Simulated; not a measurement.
# Pt2Cs2I6, a composed functional: a self-consistent calculation at fixed positions

Program: an electronic-structure code (development build), plane waves with its own PAW datasets. The cell is a known structure type with other elements put in, at an estimated volume. It was generated, and needn't be a real material.

## Input

Lengths are in Å, energies in eV and positions fractional. Keys for the starting density, mixing and convergence are left out.

```yaml
crystal:
  lattice:
    - [3.340378, 3.929181, 5.847118]
    - [3.340378, -3.929181, 5.847118]
    - [8.644, 0.0, 0.0]
  atoms:
    - { symbol: Pt, position: [0.0, 0.0, 0.0] }
    - { symbol: Pt, position: [0.5, 0.5, 0.5] }
    - { symbol: Cs, position: [0.7328, 0.7328, 0.7643] }
    - { symbol: Cs, position: [0.2672, 0.2672, 0.2357] }
    - { symbol: I, position: [0.27012, 0.80132, 0.18228] }
    - { symbol: I, position: [0.19868, 0.72988, 0.81772] }
    - { symbol: I, position: [0.72988, 0.19868, 0.81772] }
    - { symbol: I, position: [0.80132, 0.27012, 0.18228] }
    - { symbol: I, position: [0.71716, 0.71716, 0.35074] }
    - { symbol: I, position: [0.28284, 0.28284, 0.64926] }
kpoints:
  mp_grid: { grid: [3, 3, 3], shift: [0.5, 0.5, 0.0] }
magnetization:
  spin_polarized: false
scf:
  occupations: { method: fermi_dirac, width: 0.0157 }
  lower_state_search: "off"
hamiltonian:
  pseudopotentials: { kind: paw }
  xc: { exchange: r2scan, correlation: pbe }
basis:
  ecutwfc: 500
```

## Result

- Free energy: -81612.8337 eV per cell, -8161.2834 eV per atom (its zero depends on the PAW datasets)
- Energy extrapolated to zero smearing: -81612.8330 eV per cell
- Valence electrons: 156
- k-points at the start of the run: 10
- Spin: not polarised

Electrons near each atom are the smooth valence density's integral over a sphere (radii in Å: Pt 1.40, Cs 1.40, I 1.40). The spheres may overlap, only waves up to 11 Å⁻¹ are summed, and the values aren't ionic charges.

| Atom | Electrons |
|---|---|
| Pt 1 | 16.98 |
| Pt 2 | 16.82 |
| Cs 3 | 6.70 |
| Cs 4 | 6.70 |
| I 5 | 15.11 |
| I 6 | 15.11 |
| I 7 | 15.11 |
| I 8 | 15.11 |
| I 9 | 15.16 |
| I 10 | 15.16 |

Long-wave Fourier components of the smooth valence density, as its integral over the cell times exp(-iG·r), in electrons:

| h k l | d, Å | Re | Im |
|---|---|---|---|
| 0 0 1 | 7.506 | 8.54 | 0.00 |
| 1 0 0 | 6.522 | -1.92 | 0.00 |
| 0 1 0 | 6.522 | -1.92 | 0.00 |
| 1 1 1 | 6.402 | 6.86 | 0.00 |
| 1 1 0 | 5.847 | 44.2 | 0.00 |
| 0 1 1 | 5.778 | 45.8 | 0.00 |
| 1 0 1 | 5.778 | 45.8 | 0.00 |
| 1 0 -1 | 4.362 | 23.6 | 0.00 |
| 0 1 -1 | 4.362 | 23.6 | 0.00 |
| 1 1 2 | 4.262 | 7.13 | 0.00 |
| 1 -1 0 | 3.929 | 11.8 | 0.00 |
| 2 1 1 | 3.897 | 9.19 | 0.00 |
| 1 2 1 | 3.897 | 9.19 | 0.00 |
| 1 1 -1 | 3.790 | 55.0 | 0.00 |

This state isn't known to be the ground state.
